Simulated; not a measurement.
# Nb2Fe4, r2SCAN +U: a self-consistent calculation at fixed positions

Program: an electronic-structure code (development build), plane waves with its own PAW datasets. The cell is a known structure type with other elements put in, at an estimated volume. It was generated, and needn't be a real material.

## Input

Lengths are in Å, energies in eV and positions fractional. Keys for the starting density, mixing and convergence are left out.

```yaml
crystal:
  lattice:
    - [0.0, 3.47542606, 3.47542606]
    - [3.47542606, 0.0, 3.47542606]
    - [3.47542606, 3.47542606, 0.0]
  atoms:
    - { symbol: Nb, position: [0.0, 0.0, 0.0] }
    - { symbol: Nb, position: [0.25, 0.25, 0.25] }
    - { symbol: Fe, position: [0.625, 0.625, 0.625] }
    - { symbol: Fe, position: [0.125, 0.625, 0.625] }
    - { symbol: Fe, position: [0.625, 0.625, 0.125] }
    - { symbol: Fe, position: [0.625, 0.125, 0.625] }
kpoints:
  mp_grid: { grid: [5, 5, 5], shift: [0.0, 0.0, 0.0] }
magnetization:
  spin_polarized: false
scf:
  occupations: { method: fermi_dirac, width: 0.1019 }
  lower_state_search: "off"
hamiltonian:
  pseudopotentials: { kind: paw }
  xc: r2scan
  hubbard:
    projectors: all-electron-ortho-atomic
    sites: [{ species: Fe, l: d, u_eff: 2.15 }]
basis:
  ecutwfc: 500
```

## Result

- Free energy: -27059.4300 eV per cell, -4509.9050 eV per atom (its zero depends on the PAW datasets)
- Energy extrapolated to zero smearing: -27059.2589 eV per cell
- Valence electrons: 90
- k-points at the start of the run: 10
- Spin: not polarised

Electrons near each atom are the smooth valence density's integral over a sphere (radii in Å: Nb 1.40, Fe 1.40). The spheres may overlap, only waves up to 11 Å⁻¹ are summed, and the values aren't ionic charges.

| Atom | Electrons |
|---|---|
| Nb 1 | 11.16 |
| Nb 2 | 11.16 |
| Fe 3 | 16.07 |
| Fe 4 | 16.07 |
| Fe 5 | 16.07 |
| Fe 6 | 16.07 |

Eigenvalues of the Hubbard occupation matrices (for one spin):

- Fe 3 3d: 0.62 0.62 0.73 0.73 0.76
- Fe 4 3d: 0.62 0.62 0.73 0.73 0.76
- Fe 5 3d: 0.62 0.62 0.73 0.73 0.76
- Fe 6 3d: 0.62 0.62 0.73 0.73 0.76

Long-wave Fourier components of the smooth valence density, as the integral over the cell of the density times exp(-iG·r), in electrons:

| h k l | d, Å | Re | Im |
|---|---|---|---|
| 0 0 1 | 4.013 | -9.83 | 9.83 |
| 0 1 0 | 4.013 | -9.83 | 9.83 |
| 1 0 0 | 4.013 | -9.83 | 9.83 |
| 1 1 1 | 4.013 | -9.83 | -9.83 |
| 0 1 -1 | 2.458 | 10.3 | 0.00 |
| 1 0 -1 | 2.458 | 10.3 | 0.00 |
| 1 1 2 | 2.458 | 10.3 | 0.00 |
| 1 2 1 | 2.458 | 10.3 | 0.00 |
| 1 -1 0 | 2.458 | 10.3 | 0.00 |
| 2 1 1 | 2.458 | 10.3 | 0.00 |
| 0 1 2 | 2.096 | 16.4 | 16.4 |
| 0 2 1 | 2.096 | 16.4 | 16.4 |
| 1 0 2 | 2.096 | 16.4 | 16.4 |
| 1 1 -1 | 2.096 | 16.4 | -16.4 |

This state isn't known to be the ground state. Spin polarisation was switched off, and a magnetic state may lie much lower.
